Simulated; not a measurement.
# Er2O2I2, r2SCAN with spin-orbit coupling: a self-consistent calculation at fixed positions

Program: an electronic-structure code (development build), plane waves with its own PAW datasets. The cell is a known structure type with other elements put in, at an estimated volume. It was generated, and needn't be a real material.

## Input

Lengths are in Å, energies in eV and positions fractional. Keys for the starting density, mixing and convergence are left out.

```yaml
crystal:
  lattice:
    - [3.97401, 0.0, 0.0]
    - [0.0, 3.97401, 0.0]
    - [0.0, 0.0, 8.910885]
  atoms:
    - { symbol: Er, position: [0.0, 0.5, 0.131], spin: 3, spin_axis: [-0.31005, 0.90243, 0.29915] }
    - { symbol: Er, position: [0.5, 0.0, 0.869], spin: 3, spin_axis: [-0.31005, 0.90243, 0.29915] }
    - { symbol: O, position: [0.0, 0.0, 0.0] }
    - { symbol: O, position: [0.5, 0.5, 0.0] }
    - { symbol: I, position: [0.0, 0.5, 0.672] }
    - { symbol: I, position: [0.5, 0.0, 0.328] }
kpoints:
  mp_grid: { grid: [5, 5, 2], shift: [0.5, 0.5, 0.5] }
magnetization:
  noncollinear: true
  spin_orbit: true
scf:
  occupations: { method: gaussian, width: 0.0111 }
hamiltonian:
  pseudopotentials: { kind: paw_fr }
  xc: r2scan
basis:
  ecutwfc: 500
```

## Result

- Free energy: -40336.5451 eV per cell, -6722.7575 eV per atom (its zero depends on the PAW datasets)
- Energy extrapolated to zero smearing: -40336.5451 eV per cell
- Valence electrons: 90
- k-points at the start of the run: 25
- Spin: spinor wavefunctions
- Total spin moment of the cell: about (-1.8, 5.3, 1.8) μB

Electrons near each atom are the smooth valence density's integral over a sphere (radii in Å: Er 1.40, O 0.95, I 1.40). The spheres may overlap, only waves up to 11 Å⁻¹ are summed, and the values aren't ionic charges. The spin moments are the program's own, under a smooth weight round each atom that overlaps its neighbours', so an atom can show some of a neighbour's spin and they needn't add up to the total.

| Atom | Electrons | Spin moment (x, y, z), μB |
|---|---|---|
| Er 1 | 19.78 | -0.88, 2.56, 0.85 |
| Er 2 | 19.78 | -0.88, 2.56, 0.85 |
| O 3 | 5.74 | -0.03, 0.07, 0.02 |
| O 4 | 5.74 | -0.03, 0.07, 0.02 |
| I 5 | 15.18 | 0.00, 0.00, 0.00 |
| I 6 | 15.18 | 0.00, 0.00, 0.00 |

Long-wave Fourier components of the smooth valence density, as the integral over the cell of the density times exp(-iG·r), in electrons:

| h k l | d, Å | Re | Im |
|---|---|---|---|
| 0 0 1 | 8.911 | 24.8 | 0.00 |
| 0 0 2 | 4.455 | -6.35 | 0.00 |
| 0 1 1 | 3.629 | 0.00 | 2.64 |
| 0 1 -1 | 3.629 | 0.00 | -2.64 |
| 1 0 1 | 3.629 | 0.00 | -2.62 |
| 1 0 -1 | 3.629 | 0.00 | 2.65 |
| 0 0 3 | 2.970 | 6.61 | 0.00 |
| 0 1 2 | 2.966 | 0.00 | 45.1 |
| 0 1 -2 | 2.966 | 0.00 | -45.1 |
| 1 0 2 | 2.966 | 0.00 | -45.1 |
| 1 0 -2 | 2.966 | 0.00 | 45.1 |
| 1 1 0 | 2.810 | -37.7 | 0.00 |
| 1 -1 0 | 2.810 | -37.7 | 0.00 |
| 1 1 1 | 2.680 | -1.07 | 0.00 |

This state isn't known to be the ground state. An open f shell has many self-consistent states, and a run often ends in a higher one.
